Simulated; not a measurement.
# KMgF3, a composed functional: a self-consistent calculation at fixed positions

Program: an electronic-structure code (development build), plane waves with its own PAW datasets. The cell is strained, with displaced atoms. It was generated, and needn't be a real material.

## Input

Lengths are in Å, energies in eV and positions fractional. Keys for the starting density, mixing and convergence are left out.

```yaml
crystal:
  lattice:
    - [3.979334, 0.000141, -0.003813]
    - [0.000141, 3.979954, -0.000517]
    - [-0.003813, -0.000517, 3.97178]
  atoms:
    - { symbol: K, position: [0.503632, 0.453132, 0.530447] }
    - { symbol: Mg, position: [0.99498, 0.94457, 0.967113] }
    - { symbol: F, position: [0.458793, 0.995879, 0.017265] }
    - { symbol: F, position: [0.97523, 0.461898, 0.990063] }
    - { symbol: F, position: [0.981873, 0.988234, 0.5096] }
kpoints:
  mp_grid: { grid: [3, 3, 4], shift: [0, 0, 0] }
magnetization:
  spin_polarized: false
scf:
  occupations: { method: fermi_dirac }
hamiltonian:
  pseudopotentials: { kind: paw }
  xc:
    exchange: pbe
    correlation: pbe
    exx: { coeff: 0.133, omega: 0.185 }
basis:
  ecutwfc: 420
```

## Result

The hybrid ran on the mesh above. Its free energy and density were then corrected to a 5×5×5 mesh, by adding the change that a PBE run showed between the two meshes.

- Free energy: -5894.7801 eV per cell, -1178.9560 eV per atom (its zero depends on the PAW datasets)
- Valence electrons: 40
- k-points at the start of the run: 19
- Spin: not polarised

Electrons near each atom are the smooth valence density's integral over a sphere (radii in Å: K 1.40, Mg 1.40, F 0.96). The spheres may overlap, only waves up to 11 Å⁻¹ are summed, and the values aren't ionic charges.

| Atom | Electrons |
|---|---|
| K 1 | 7.88 |
| Mg 2 | 10.15 |
| F 3 | 6.78 |
| F 4 | 6.78 |
| F 5 | 6.79 |

Long-wave Fourier components of the smooth valence density, as its integral over the cell times exp(-iG·r), in electrons:

| h k l | d, Å | Re | Im |
|---|---|---|---|
| 0 1 0 | 3.980 | 7.78 | 0.00 |
| 1 0 0 | 3.979 | 7.92 | 0.45 |
| 0 0 1 | 3.972 | 7.74 | 2.90 |
| 1 1 0 | 2.814 | 6.16 | 1.25 |
| 1 -1 0 | 2.814 | 5.87 | -4.24 |
| 1 0 -1 | 2.814 | 6.53 | -2.81 |
| 0 1 -1 | 2.812 | 5.74 | 2.24 |
| 0 1 1 | 2.811 | 5.44 | 2.04 |
| 1 0 1 | 2.808 | 5.91 | 0.69 |
| 1 1 -1 | 2.298 | -10.3 | -5.02 |
| 1 -1 -1 | 2.297 | -11.8 | -4.06 |
| 1 -1 1 | 2.295 | -10.8 | 0.73 |
| 1 1 1 | 2.295 | -11.8 | -0.26 |
| 0 2 0 | 1.990 | 18.4 | 7.96 |

This state isn't known to be the ground state.
